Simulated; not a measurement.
# Ge2Ni2Dy2, BLYP: a self-consistent calculation at fixed positions

Program: an electronic-structure code (development build), plane waves with its own PAW datasets. The cell is a known structure type with other elements put in, at an estimated volume. It was generated, and needn't be a real material.

## Input

Lengths are in Å, energies in eV and positions fractional. Keys for the starting density, mixing and convergence are left out.

```yaml
crystal:
  lattice:
    - [0.0, 3.92379332, 0.0]
    - [3.92379332, 0.0, 0.0]
    - [1.96189666, 1.96189666, -7.39308882]
  atoms:
    - { symbol: Ge, position: [0.136, 0.136, 0.728] }
    - { symbol: Ge, position: [0.864, 0.864, 0.272] }
    - { symbol: Ni, position: [0.5, 0.0, 0.0] }
    - { symbol: Ni, position: [0.0, 0.5, 0.0] }
    - { symbol: Dy, position: [0.333, 0.333, 0.334] }
    - { symbol: Dy, position: [0.667, 0.667, 0.666] }
kpoints:
  mp_grid: { grid: [5, 5, 3], shift: [0.5, 0.5, 0.5] }
magnetization:
  spin_polarized: false
scf:
  occupations: { method: fermi_dirac }
  lower_state_search: "off"
hamiltonian:
  pseudopotentials: { kind: paw }
  xc: blyp
basis:
  ecutwfc: 420
```

## Result

- Free energy: -41556.4332 eV per cell, -6926.0722 eV per atom (its zero depends on the PAW datasets)
- Energy extrapolated to zero smearing: -41555.6900 eV per cell
- Valence electrons: 104
- k-points at the start of the run: 24
- Spin: not polarised

Electrons near each atom are the smooth valence density's integral over a sphere (radii in Å: Ge 1.40, Ni 1.38, Dy 1.40). The spheres may overlap, only waves up to 11 Å⁻¹ are summed, and the values aren't ionic charges.

| Atom | Electrons |
|---|---|
| Ge 1 | 13.10 |
| Ge 2 | 13.10 |
| Ni 3 | 17.31 |
| Ni 4 | 17.31 |
| Dy 5 | 18.04 |
| Dy 6 | 18.04 |

Long-wave Fourier components of the smooth valence density, as its integral over the cell times exp(-iG·r), in electrons:

| h k l | d, Å | Re | Im |
|---|---|---|---|
| 0 0 1 | 7.393 | 12.3 | 0.00 |
| 0 1 0 | 3.792 | -0.23 | 0.00 |
| 0 1 1 | 3.792 | -0.23 | 0.00 |
| 1 0 0 | 3.792 | -0.23 | 0.00 |
| 1 0 1 | 3.792 | -0.23 | 0.00 |
| 0 0 2 | 3.696 | -5.42 | 0.00 |
| 0 1 2 | 3.070 | 9.20 | 0.00 |
| 0 1 -1 | 3.070 | 9.20 | 0.00 |
| 1 0 2 | 3.070 | 9.20 | 0.00 |
| 1 0 -1 | 3.070 | 9.20 | 0.00 |
| 1 1 1 | 2.775 | 16.2 | 0.00 |
| 1 -1 0 | 2.775 | 16.2 | 0.00 |
| 1 1 0 | 2.598 | -39.1 | 0.00 |
| 1 1 2 | 2.598 | -39.1 | 0.00 |

This state isn't known to be the ground state.
